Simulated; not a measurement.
# LaBi2Si2, PBE with spin-orbit coupling: a self-consistent calculation at fixed positions

Program: an electronic-structure code (development build), plane waves with its own PAW datasets. The cell is a known structure type with other elements put in, at an estimated volume, with no exact symmetry. It was generated, and needn't be a real material.

## Input

Lengths are in Å, energies in eV and positions fractional. Keys for the starting density, mixing and convergence are left out.

```yaml
crystal:
  lattice:
    - [-0.13316086, 4.80113263, 0.01415283]
    - [4.86193274, -0.13316086, 0.02307272]
    - [2.33778209, 2.31766682, -5.80946826]
  atoms:
    - { symbol: La, position: [0.993449, 0.01339, 0.995271] }
    - { symbol: Bi, position: [0.782838, 0.190566, 0.531072] }
    - { symbol: Bi, position: [0.240336, 0.745845, 0.502328] }
    - { symbol: Si, position: [0.406788, 0.38555, 0.184942] }
    - { symbol: Si, position: [0.636316, 0.627552, 0.734393] }
kpoints:
  mp_grid: { grid: [4, 4, 3], shift: [0.5, 0.0, 0.0] }
magnetization:
  noncollinear: true
  spin_orbit: true
scf:
  occupations: { method: fermi_dirac, width: 0.1405 }
hamiltonian:
  pseudopotentials: { kind: paw_fr }
  xc: pbe
basis:
  ecutwfc: 420
```

## Result

- Free energy: -32402.8311 eV per cell, -6480.5662 eV per atom (its zero depends on the PAW datasets)
- Energy extrapolated to zero smearing: -32402.7169 eV per cell
- Valence electrons: 49
- k-points at the start of the run: 24
- Spin: spinor wavefunctions, with every site's spin moment under 0.01 μB

Electrons near each atom are the smooth valence density's integral over a sphere (radii in Å: La 1.40, Bi 1.40, Si 1.40). The spheres may overlap, only waves up to 11 Å⁻¹ are summed, and the values aren't ionic charges.

| Atom | Electrons |
|---|---|
| La 1 | 8.12 |
| Bi 2 | 13.01 |
| Bi 3 | 12.96 |
| Si 4 | 3.02 |
| Si 5 | 3.31 |

Long-wave Fourier components of the smooth valence density, as its integral over the cell times exp(-iG·r), in electrons:

| h k l | d, Å | Re | Im |
|---|---|---|---|
| 0 0 1 | 5.828 | -15.6 | 3.05 |
| 0 1 0 | 4.498 | 6.92 | 0.27 |
| 0 1 1 | 4.468 | 1.16 | -1.28 |
| 1 0 0 | 4.444 | 6.03 | 0.53 |
| 1 0 1 | 4.425 | -1.74 | 0.94 |
| 1 -1 0 | 3.510 | -8.84 | 5.09 |
| 1 1 1 | 3.322 | -10.2 | -0.24 |
| 0 1 -1 | 3.048 | 1.23 | -2.12 |
| 1 0 -1 | 3.028 | 4.42 | -0.48 |
| 0 1 2 | 3.020 | 4.76 | 0.37 |
| 1 -1 1 | 3.010 | 17.7 | -4.69 |
| 1 0 2 | 3.010 | 9.62 | -0.57 |
| 1 -1 -1 | 3.004 | 19.6 | -2.38 |
| 0 0 2 | 2.914 | 16.9 | -3.85 |

This state isn't known to be the ground state.
